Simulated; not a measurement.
# Br2O2Sc2, PBE: a self-consistent calculation at fixed positions

Program: an electronic-structure code (development build), plane waves with its own PAW datasets. The cell matches entry 2206575 of the Crystallography Open Database, at 1.011 times its volume per atom.

## Input

Lengths are in Å, energies in eV and positions fractional. Keys for the starting density, mixing and convergence are left out.

```yaml
crystal:
  lattice:
    - [3.562991, 0.0, 0.0]
    - [0.0, 3.968212, 0.0]
    - [0.0, 0.0, 8.730607]
  atoms:
    - { symbol: Br, position: [0.25, 0.25, 0.16758] }
    - { symbol: Br, position: [0.75, 0.75, 0.83242] }
    - { symbol: O, position: [0.75, 0.75, 0.4679] }
    - { symbol: O, position: [0.25, 0.25, 0.5321] }
    - { symbol: Sc, position: [0.75, 0.25, 0.39341] }
    - { symbol: Sc, position: [0.25, 0.75, 0.60659] }
kpoints:
  mp_grid: { grid: [5, 5, 2], shift: [0.5, 0.0, 0.5] }
magnetization:
  spin_polarized: false
scf:
  occupations: { method: fermi_dirac }
  lower_state_search: "off"
hamiltonian:
  pseudopotentials: { kind: paw }
  xc: pbe
basis:
  ecutwfc: 420
```

## Result

- Free energy: -10984.6011 eV per cell, -1830.7669 eV per atom (its zero depends on the PAW datasets)
- Energy extrapolated to zero smearing: -10984.6011 eV per cell
- Valence electrons: 48
- k-points at the start of the run: 9
- Spin: not polarised

Electrons near each atom are the smooth valence density's integral over a sphere (radii in Å: Br 1.40, O 0.95, Sc 1.40). The spheres may overlap, only waves up to 11 Å⁻¹ are summed, and the values aren't ionic charges.

| Atom | Electrons |
|---|---|
| Br 1 | 6.12 |
| Br 2 | 6.12 |
| O 3 | 5.75 |
| O 4 | 5.75 |
| Sc 5 | 9.85 |
| Sc 6 | 9.85 |

Long-wave Fourier components of the smooth valence density, as the integral over the cell of the density times exp(-iG·r), in electrons:

| h k l | d, Å | Re | Im |
|---|---|---|---|
| 0 0 1 | 8.731 | -20.8 | 0.00 |
| 0 0 2 | 4.365 | 8.69 | 0.00 |
| 0 1 1 | 3.613 | -13.6 | 0.00 |
| 0 1 -1 | 3.613 | 13.6 | 0.00 |
| 1 0 1 | 3.299 | 4.33 | 0.00 |
| 1 0 -1 | 3.299 | -4.33 | 0.00 |
| 0 1 2 | 2.936 | 3.90 | 0.00 |
| 0 1 -2 | 2.936 | -3.90 | 0.00 |
| 0 0 3 | 2.910 | -7.62 | 0.00 |
| 1 0 2 | 2.760 | -18.9 | 0.00 |
| 1 0 -2 | 2.760 | 18.9 | 0.00 |
| 1 1 0 | 2.651 | -1.45 | 0.00 |
| 1 -1 0 | 2.651 | 1.45 | 0.00 |
| 1 1 1 | 2.537 | -2.50 | 0.00 |

This state isn't known to be the ground state.
